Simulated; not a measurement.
# Pb2Tl4Zr2P8, PBE: a self-consistent calculation at fixed positions

Program: an electronic-structure code (development build), plane waves with its own PAW datasets. The cell is a known structure type with other elements put in, then strained and with its atoms displaced. It was generated, and needn't be a real material.

## Input

Lengths are in Å, energies in eV and positions fractional. Keys for the starting density, mixing and convergence are left out.

```yaml
crystal:
  lattice:
    - [0.092091, 8.138346, -0.046405]
    - [7.838063, -3.982719, 0.217063]
    - [2.104347, 0.061183, -6.302136]
  atoms:
    - { symbol: Pb, position: [0.629574, 0.010004, 0.75975] }
    - { symbol: Pb, position: [0.403865, 0.020978, 0.238536] }
    - { symbol: Tl, position: [0.618116, 0.488625, 0.77831] }
    - { symbol: Tl, position: [0.122326, 0.496697, 0.722668] }
    - { symbol: Tl, position: [0.377085, 0.498055, 0.244272] }
    - { symbol: Tl, position: [0.867415, 0.496541, 0.26846] }
    - { symbol: Zr, position: [0.114869, 0.991453, 0.753631] }
    - { symbol: Zr, position: [0.874727, 0.009855, 0.236111] }
    - { symbol: P, position: [0.199546, 0.197597, 0.993277] }
    - { symbol: P, position: [0.998118, 0.802743, 0.50247] }
    - { symbol: P, position: [0.795555, 0.806303, 0.006317] }
    - { symbol: P, position: [0.976991, 0.192065, 0.49401] }
    - { symbol: P, position: [0.45991, 0.217863, 0.540176] }
    - { symbol: P, position: [0.221507, 0.784168, 0.97506] }
    - { symbol: P, position: [0.546059, 0.768457, 0.456596] }
    - { symbol: P, position: [0.765583, 0.216952, 0.041312] }
kpoints:
  mp_grid: { grid: [3, 3, 3], shift: [0.5, 0.0, 0.0] }
magnetization:
  spin_polarized: false
scf:
  occupations: { method: fermi_dirac }
  lower_state_search: "off"
hamiltonian:
  pseudopotentials: { kind: paw }
  xc: pbe
basis:
  ecutwfc: 420
```

## Result

- Free energy: -84002.3183 eV per cell, -5250.1449 eV per atom (its zero depends on the PAW datasets)
- Energy extrapolated to zero smearing: -84002.1473 eV per cell
- Valence electrons: 144
- k-points at the start of the run: 14
- Spin: not polarised

Electrons near each atom are the smooth valence density's integral over a sphere (radii in Å: Pb 1.40, Tl 1.40, Zr 1.40, P 1.39). The spheres may overlap, only waves up to 11 Å⁻¹ are summed, and the values aren't ionic charges.

| Atom | Electrons |
|---|---|
| Pb 1 | 11.93 |
| Pb 2 | 11.93 |
| Tl 3 | 11.16 |
| Tl 4 | 11.15 |
| Tl 5 | 11.16 |
| Tl 6 | 11.16 |
| Zr 7 | 10.12 |
| Zr 8 | 10.20 |
| P 9 | 4.35 |
| P 10 | 4.28 |
| P 11 | 4.38 |
| P 12 | 4.35 |
| P 13 | 4.25 |
| P 14 | 4.26 |
| P 15 | 4.21 |
| P 16 | 4.43 |

Long-wave Fourier components of the smooth valence density, as its integral over the cell times exp(-iG·r), in electrons:

| h k l | d, Å | Re | Im |
|---|---|---|---|
| 0 1 0 | 7.539 | 8.48 | -3.87 |
| 1 0 0 | 7.213 | -0.16 | 3.60 |
| 1 -1 0 | 7.108 | 0.20 | 0.03 |
| 0 0 1 | 6.352 | 1.96 | -0.78 |
| 0 1 1 | 5.760 | 2.94 | 0.05 |
| 1 0 1 | 5.170 | -0.18 | 3.28 |
| 1 -1 -1 | 5.068 | 0.21 | -1.47 |
| 1 -1 1 | 4.462 | 1.52 | -0.91 |
| 1 0 -1 | 4.446 | -2.25 | -1.02 |
| 1 1 0 | 4.310 | -0.58 | 3.97 |
| 0 1 -1 | 4.279 | 3.91 | -0.56 |
| 1 -2 0 | 4.243 | -3.20 | -1.00 |
| 1 1 1 | 4.090 | 0.17 | 1.78 |
| 2 -1 0 | 4.068 | 0.24 | -0.04 |

This state isn't known to be the ground state.
